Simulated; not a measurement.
# Be2O2N, r2SCAN: a self-consistent calculation at fixed positions

Program: an electronic-structure code (development build), plane waves with its own PAW datasets. The cell is a crystal's, with a point defect. It was generated, and needn't be a real material.

## Input

Lengths are in Å, energies in eV and positions fractional. Keys for the starting density, mixing and convergence are left out.

```yaml
crystal:
  lattice:
    - [1.480223, 2.55786, -0.031902]
    - [-1.505144, 2.572248, 0.004475]
    - [-0.059041, -0.0257, 4.695434]
  atoms:
    - { symbol: Be, position: [0.289895, 0.349226, 0.036755] }
    - { symbol: Be, position: [0.676345, 0.665666, 0.486402] }
    - { symbol: O, position: [0.302848, 0.333758, 0.368411] }
    - { symbol: O, position: [0.647704, 0.646697, 0.896013] }
    - { symbol: "N", position: [0.885311, 0.08294, 0.263501] }
kpoints:
  mp_grid: { grid: [7, 7, 4], shift: [0.5, 0.5, 0.5] }
magnetization:
  spin_polarized: false
scf:
  occupations: { method: fermi_dirac }
  lower_state_search: "off"
hamiltonian:
  pseudopotentials: { kind: paw }
  xc: r2scan
basis:
  ecutwfc: 500
```

## Result

- Free energy: -1704.1001 eV per cell, -340.8200 eV per atom (its zero depends on the PAW datasets)
- Energy extrapolated to zero smearing: -1704.0839 eV per cell
- Valence electrons: 21
- k-points at the start of the run: 98
- Spin: not polarised

Electrons near each atom are the smooth valence density's integral over a sphere (radii in Å: Be 1.31, O 0.95, N 1.02). The spheres may overlap, only waves up to 11 Å⁻¹ are summed, and the values aren't ionic charges.

| Atom | Electrons |
|---|---|
| Be 1 | 3.83 |
| Be 2 | 3.03 |
| O 3 | 5.92 |
| O 4 | 5.75 |
| N 5 | 5.00 |

Long-wave Fourier components of the smooth valence density, as its integral over the cell times exp(-iG·r), in electrons:

| h k l | d, Å | Re | Im |
|---|---|---|---|
| 0 0 1 | 4.694 | 0.45 | -5.08 |
| 0 1 0 | 2.591 | -2.22 | -1.65 |
| 1 0 0 | 2.569 | -1.57 | 1.45 |
| 1 1 0 | 2.565 | -1.12 | -0.29 |
| 0 0 2 | 2.347 | -1.46 | 7.55 |
| 0 1 1 | 2.284 | -5.98 | 2.04 |
| 1 0 -1 | 2.279 | 1.45 | 6.59 |
| 1 1 -1 | 2.261 | -4.00 | -2.99 |
| 0 1 -1 | 2.253 | 4.41 | 6.18 |
| 1 1 1 | 2.240 | 5.07 | -5.56 |
| 1 0 1 | 2.228 | -3.56 | 1.72 |
| 1 0 -2 | 1.756 | -1.78 | 1.65 |
| 0 1 2 | 1.754 | -1.26 | -1.03 |
| 1 1 -2 | 1.741 | -1.88 | 0.93 |

This state isn't known to be the ground state.
